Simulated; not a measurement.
# HfF6Rb2, r2SCAN: a self-consistent calculation at fixed positions

Program: an electronic-structure code (development build), plane waves with its own PAW datasets. The cell is disordered. It was generated, and needn't be a real material.

## Input

Lengths are in Å, energies in eV and positions fractional. Keys for the starting density, mixing and convergence are left out.

```yaml
crystal:
  lattice:
    - [6.456696, -1.751495, -0.299006]
    - [-0.282588, 5.702908, 0.442526]
    - [-0.209374, -0.667221, 4.857046]
  atoms:
    - { symbol: Hf, position: [0.504629, 0.956352, 0.626055] }
    - { symbol: F, position: [0.838753, 0.559759, 0.489629] }
    - { symbol: F, position: [0.805242, 0.844807, 0.412797] }
    - { symbol: F, position: [0.910245, 0.203702, 0.532719] }
    - { symbol: F, position: [0.940147, 0.427365, 0.103721] }
    - { symbol: F, position: [0.594753, 0.401092, 0.593718] }
    - { symbol: F, position: [0.799199, 0.345925, 0.784038] }
    - { symbol: Rb, position: [0.465277, 0.502447, 0.09367] }
    - { symbol: Rb, position: [0.018826, 0.904978, 0.931154] }
kpoints:
  mp_grid: { grid: [3, 4, 4], shift: [0.0, 0.5, 0.0] }
magnetization:
  spin_polarized: false
scf:
  occupations: { method: fermi_dirac }
  lower_state_search: "off"
hamiltonian:
  pseudopotentials: { kind: paw }
  xc: r2scan
basis:
  ecutwfc: 500
```

## Result

- Free energy: -27132.8411 eV per cell, -3014.7601 eV per atom (its zero depends on the PAW datasets)
- Energy extrapolated to zero smearing: -27132.7095 eV per cell
- Valence electrons: 86
- k-points at the start of the run: 24
- Spin: not polarised

Electrons near each atom are the smooth valence density's integral over a sphere (radii in Å: Hf 1.40, F 0.96, Rb 1.40). The spheres may overlap, only waves up to 11 Å⁻¹ are summed, and the values aren't ionic charges.

| Atom | Electrons |
|---|---|
| Hf 1 | 23.42 |
| F 2 | 6.63 |
| F 3 | 6.62 |
| F 4 | 6.61 |
| F 5 | 6.57 |
| F 6 | 6.71 |
| F 7 | 6.63 |
| Rb 8 | 7.48 |
| Rb 9 | 7.47 |

Long-wave Fourier components of the smooth valence density, as its integral over the cell times exp(-iG·r), in electrons:

| h k l | d, Å | Re | Im |
|---|---|---|---|
| 1 0 0 | 6.348 | -8.54 | 26.4 |
| 0 1 0 | 5.426 | 4.80 | -0.68 |
| 1 -1 0 | 4.970 | -16.6 | -2.16 |
| 0 0 1 | 4.887 | -21.0 | 17.7 |
| 1 0 -1 | 4.013 | 17.8 | -1.53 |
| 0 1 -1 | 3.777 | -17.6 | -16.2 |
| 1 0 1 | 3.746 | 8.94 | -28.1 |
| 1 1 0 | 3.602 | -7.36 | -12.7 |
| 1 -1 1 | 3.510 | 12.3 | -20.0 |
| 0 1 1 | 3.501 | -9.02 | 11.8 |
| 1 -1 -1 | 3.460 | 7.80 | 15.3 |
| 2 -1 0 | 3.217 | 12.3 | -7.14 |
| 2 0 0 | 3.174 | 23.9 | 15.3 |
| 1 1 -1 | 3.034 | 8.03 | 5.40 |

This state isn't known to be the ground state.
